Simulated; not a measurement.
# SiF4, r2SCAN: a self-consistent calculation at fixed positions

Program: an electronic-structure code (development build), plane waves with its own PAW datasets. The cell matches entry 1010134 of the Crystallography Open Database, at 0.985 times its volume per atom.

## Input

Lengths are in Å, energies in eV and positions fractional. Keys for the starting density, mixing and convergence are left out.

```yaml
crystal:
  lattice:
    - [-2.690971, 2.690971, 2.690971]
    - [2.690971, -2.690971, 2.690971]
    - [2.690971, 2.690971, -2.690971]
  atoms:
    - { symbol: Si, position: [0.0, 0.0, 0.0] }
    - { symbol: F, position: [0.344, 0.344, 0.344] }
    - { symbol: F, position: [0.656, 0.0, 0.0] }
    - { symbol: F, position: [0.0, 0.0, 0.656] }
    - { symbol: F, position: [0.0, 0.656, 0.0] }
kpoints:
  mp_grid: { grid: [5, 5, 5], shift: [0.5, 0.5, 0.5] }
magnetization:
  spin_polarized: false
scf:
  occupations: { method: cold, width: 0.0821 }
  lower_state_search: "off"
hamiltonian:
  pseudopotentials: { kind: paw }
  xc: r2scan
basis:
  ecutwfc: 500
```

## Result

- Free energy: -3883.2531 eV per cell, -776.6506 eV per atom (its zero depends on the PAW datasets)
- Energy extrapolated to zero smearing: -3883.2531 eV per cell
- Valence electrons: 32
- k-points at the start of the run: 10
- Spin: not polarised

Electrons near each atom are the smooth valence density's integral over a sphere (radii in Å: Si 1.40, F 0.96). The spheres may overlap, only waves up to 11 Å⁻¹ are summed, and the values aren't ionic charges.

| Atom | Electrons |
|---|---|
| Si 1 | 7.72 |
| F 2 | 6.81 |
| F 3 | 6.81 |
| F 4 | 6.81 |
| F 5 | 6.81 |

Long-wave Fourier components of the smooth valence density, as its integral over the cell times exp(-iG·r), in electrons:

| h k l | d, Å | Re | Im |
|---|---|---|---|
| 0 0 1 | 3.806 | 6.72 | 0.00 |
| 0 1 0 | 3.806 | 6.72 | 0.00 |
| 0 1 -1 | 3.806 | 6.72 | 0.00 |
| 1 0 0 | 3.806 | 6.72 | 0.00 |
| 1 0 -1 | 3.806 | 6.72 | 0.00 |
| 1 -1 0 | 3.806 | 6.72 | 0.00 |
| 1 1 -1 | 2.691 | -10.8 | 0.00 |
| 1 -1 1 | 2.691 | -10.8 | 0.00 |
| 1 -1 -1 | 2.691 | -10.8 | 0.00 |
| 0 1 1 | 2.197 | -1.96 | 11.5 |
| 0 1 -2 | 2.197 | -1.96 | 11.5 |
| 0 2 -1 | 2.197 | -1.96 | -11.5 |
| 1 0 1 | 2.197 | -1.96 | 11.5 |
| 1 0 -2 | 2.197 | -1.96 | 11.5 |

This state isn't known to be the ground state.
